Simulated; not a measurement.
# Sr2CBi2, a composed functional: a self-consistent calculation at fixed positions

Program: an electronic-structure code (development build), plane waves with its own PAW datasets. The cell is a known structure type with other elements put in, then strained and with its atoms displaced. It was generated, and needn't be a real material.

## Input

Lengths are in Å, energies in eV and positions fractional. Keys for the starting density, mixing and convergence are left out.

```yaml
crystal:
  lattice:
    - [0.024704, 4.371666, -0.00228]
    - [4.332612, 0.024704, 0.069636]
    - [2.061885, 2.202008, -7.226243]
  atoms:
    - { symbol: Sr, position: [0.379191, 0.363265, 0.288806] }
    - { symbol: Sr, position: [0.676446, 0.651213, 0.704199] }
    - { symbol: C, position: [0.034637, 0.022419, 0.005893] }
    - { symbol: Bi, position: [0.158437, 0.160579, 0.701909] }
    - { symbol: Bi, position: [0.824028, 0.867981, 0.299039] }
kpoints:
  mp_grid: { grid: [4, 4, 3], shift: [0.0, 0.0, 0.0] }
magnetization:
  spin_polarized: false
scf:
  occupations: { method: fermi_dirac, width: 0.0125 }
  lower_state_search: "off"
hamiltonian:
  pseudopotentials: { kind: paw }
  xc: { exchange: r2scan, correlation: pbesol }
basis:
  ecutwfc: 500
```

## Result

- Free energy: -32224.8340 eV per cell, -6444.9668 eV per atom (its zero depends on the PAW datasets)
- Energy extrapolated to zero smearing: -32224.8327 eV per cell
- Valence electrons: 54
- k-points at the start of the run: 26
- Spin: not polarised

Electrons near each atom are the smooth valence density's integral over a sphere (radii in Å: Sr 1.40, C 1.06, Bi 1.40). The spheres may overlap, only waves up to 11 Å⁻¹ are summed, and the values aren't ionic charges.

| Atom | Electrons |
|---|---|
| Sr 1 | 8.19 |
| Sr 2 | 8.19 |
| C 3 | 3.47 |
| Bi 4 | 13.18 |
| Bi 5 | 13.23 |

Long-wave Fourier components of the smooth valence density, as its integral over the cell times exp(-iG·r), in electrons:

| h k l | d, Å | Re | Im |
|---|---|---|---|
| 0 0 1 | 7.257 | -8.78 | -0.20 |
| 1 0 1 | 4.187 | 9.60 | 1.13 |
| 0 1 0 | 4.187 | 8.05 | -1.23 |
| 1 0 0 | 4.184 | 6.15 | 1.20 |
| 0 1 1 | 4.114 | 7.59 | -1.49 |
| 0 0 2 | 3.629 | -22.5 | -0.55 |
| 0 1 -1 | 3.280 | -4.33 | 0.50 |
| 1 0 2 | 3.246 | -3.87 | -2.74 |
| 1 0 -1 | 3.241 | -5.04 | -3.33 |
| 0 1 2 | 3.176 | -4.32 | 0.98 |
| 1 1 1 | 3.094 | 27.6 | -3.36 |
| 1 -1 0 | 3.059 | 27.3 | 0.94 |
| 1 1 0 | 2.869 | -6.13 | -0.03 |
| 1 -1 1 | 2.843 | -2.48 | -0.40 |

This state isn't known to be the ground state.
